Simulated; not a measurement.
# Br6Ti2Cs2, PBE: a self-consistent calculation at fixed positions

Program: an electronic-structure code (development build), plane waves with its own PAW datasets. The cell is disordered. It was generated, and needn't be a real material.

## Input

Lengths are in Å, energies in eV and positions fractional. Keys for the starting density, mixing and convergence are left out.

```yaml
crystal:
  lattice:
    - [8.587281, -0.879006, 0.045974]
    - [0.411359, 6.825615, 0.157048]
    - [1.676678, -0.541425, 6.227293]
  atoms:
    - { symbol: Br, position: [0.606509, 0.724157, 0.910306], spin: 0.0 }
    - { symbol: Br, position: [0.019095, 0.713852, 0.212021], spin: 0.0 }
    - { symbol: Br, position: [0.243998, 0.064582, 0.737299], spin: 0.0 }
    - { symbol: Br, position: [0.902363, 0.96352, 0.569531], spin: 0.0 }
    - { symbol: Br, position: [0.137133, 0.089548, 0.19294], spin: 0.0 }
    - { symbol: Br, position: [0.740049, 0.899643, 0.224977], spin: 0.0 }
    - { symbol: Ti, position: [0.310202, 0.480876, 0.122505], spin: 1.0 }
    - { symbol: Ti, position: [0.560066, 0.147115, 0.854405], spin: 1.0 }
    - { symbol: Cs, position: [0.024606, 0.49037, 0.701705], spin: 0.0 }
    - { symbol: Cs, position: [0.670675, 0.400407, 0.331414], spin: 0.0 }
kpoints:
  mp_grid: { grid: [2, 3, 3], shift: [0.5, 0.5, 0.0] }
magnetization:
  spin_polarized: true
scf:
  occupations: { method: fermi_dirac }
hamiltonian:
  pseudopotentials: { kind: paw }
  xc: pbe
basis:
  ecutwfc: 420
```

## Result

- Free energy: -33041.2236 eV per cell, -3304.1224 eV per atom (its zero depends on the PAW datasets)
- Energy extrapolated to zero smearing: -33041.0891 eV per cell
- Valence electrons: 84
- k-points at the start of the run: 9
- Spin: collinear
- Total spin moment of the cell: about 4.2 μB

Electrons near each atom are the smooth valence density's integral over a sphere (radii in Å: Br 1.40, Ti 1.40, Cs 1.40). The spheres may overlap, only waves up to 11 Å⁻¹ are summed, and the values aren't ionic charges. The spin moments are the program's own, from other spheres that don't overlap.

| Atom | Electrons | Spin moment, μB |
|---|---|---|
| Br 1 | 6.01 | -0.07 |
| Br 2 | 6.14 | -0.04 |
| Br 3 | 5.99 | -0.09 |
| Br 4 | 6.04 | -0.16 |
| Br 5 | 6.01 | -0.18 |
| Br 6 | 6.08 | -0.14 |
| Ti 7 | 10.40 | 1.78 |
| Ti 8 | 10.38 | 1.96 |
| Cs 9 | 6.69 | 0.01 |
| Cs 10 | 6.69 | 0.05 |

Long-wave Fourier components of the smooth valence density, as the integral over the cell of the density times exp(-iG·r), in electrons:

| h k l | d, Å | Re | Im |
|---|---|---|---|
| 1 0 0 | 8.305 | 0.03 | 1.27 |
| 0 1 0 | 6.830 | 2.25 | -3.20 |
| 0 0 1 | 6.225 | 11.9 | -3.88 |
| 1 0 1 | 5.787 | -14.4 | -12.0 |
| 1 -1 0 | 5.355 | 7.07 | -2.52 |
| 1 1 0 | 5.198 | -4.99 | 15.2 |
| 0 1 -1 | 4.685 | -9.68 | -8.81 |
| 1 -1 1 | 4.539 | 4.73 | -7.29 |
| 0 1 1 | 4.521 | 3.29 | 9.02 |
| 1 0 -1 | 4.439 | -11.4 | -1.82 |
| 1 1 1 | 4.301 | 0.23 | -4.29 |
| 2 0 0 | 4.152 | -0.58 | -12.0 |
| 2 0 1 | 3.987 | 1.33 | 7.62 |
| 1 1 -1 | 3.738 | -9.27 | 15.8 |

This state isn't known to be the ground state.
